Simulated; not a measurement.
# Ti2O4, r2SCAN: a self-consistent calculation at fixed positions

Program: an electronic-structure code (development build), plane waves with its own PAW datasets. The cell is strained, with displaced atoms. It was generated, and needn't be a real material.

## Input

Lengths are in Å, energies in eV and positions fractional. Keys for the starting density, mixing and convergence are left out.

```yaml
crystal:
  lattice:
    - [-1.8584818, 1.92728829, 4.68461361]
    - [1.96427913, -1.90522562, 4.71789616]
    - [1.85873418, 1.90547801, -4.67584422]
  atoms:
    - { symbol: Ti, position: [0.99478059, 0.00888879, 0.00694817], spin: 1.0 }
    - { symbol: Ti, position: [0.7610091, 0.25721499, 0.51723805], spin: 1.0 }
    - { symbol: O, position: [0.18353521, 0.17627006, 0.00226237], spin: 0.0 }
    - { symbol: O, position: [0.91559393, 0.44178521, 0.49799547], spin: 0.0 }
    - { symbol: O, position: [0.56737058, 0.0703638, 0.48690046], spin: 0.0 }
    - { symbol: O, position: [0.82105616, 0.83060052, 0.99658933], spin: 0.0 }
kpoints:
  mp_grid: { grid: [5, 5, 7], shift: [0.5, 0.0, 0.5] }
magnetization:
  spin_polarized: true
scf:
  occupations: { method: cold, width: 0.0355 }
hamiltonian:
  pseudopotentials: { kind: paw }
  xc: r2scan
basis:
  ecutwfc: 500
```

## Result

- Free energy: -7286.9870 eV per cell, -1214.4978 eV per atom (its zero depends on the PAW datasets)
- Energy extrapolated to zero smearing: -7286.9870 eV per cell
- Valence electrons: 48
- k-points at the start of the run: 88
- Spin: collinear, with every site's spin moment under 0.01 μB

Electrons near each atom are the smooth valence density's integral over a sphere (radii in Å: Ti 1.40, O 0.95). The spheres may overlap, only waves up to 11 Å⁻¹ are summed, and the values aren't ionic charges.

| Atom | Electrons |
|---|---|
| Ti 1 | 13.23 |
| Ti 2 | 13.05 |
| O 3 | 5.93 |
| O 4 | 5.95 |
| O 5 | 5.96 |
| O 6 | 6.01 |

Long-wave Fourier components of the smooth valence density, as its integral over the cell times exp(-iG·r), in electrons:

| h k l | d, Å | Re | Im |
|---|---|---|---|
| 1 1 -1 | 4.700 | 0.18 | 0.28 |
| 0 1 0 | 3.569 | 12.2 | -12.5 |
| 1 0 0 | 3.555 | 12.5 | 12.7 |
| 0 1 -1 | 3.543 | 12.7 | 11.9 |
| 1 0 -1 | 3.514 | 12.5 | -12.3 |
| 0 0 1 | 2.707 | 0.05 | 0.05 |
| 1 -1 0 | 2.706 | 0.03 | 0.06 |
| 1 2 -1 | 2.450 | -1.96 | -1.31 |
| 2 1 -1 | 2.432 | -2.26 | 2.45 |
| 1 2 -2 | 2.421 | -0.51 | 2.16 |
| 2 1 -2 | 2.397 | -2.07 | -0.71 |
| 1 1 0 | 2.365 | 2.29 | -0.71 |
| 0 2 -1 | 2.358 | 2.54 | 0.52 |
| 2 2 -2 | 2.350 | 7.22 | 0.46 |

This state isn't known to be the ground state.
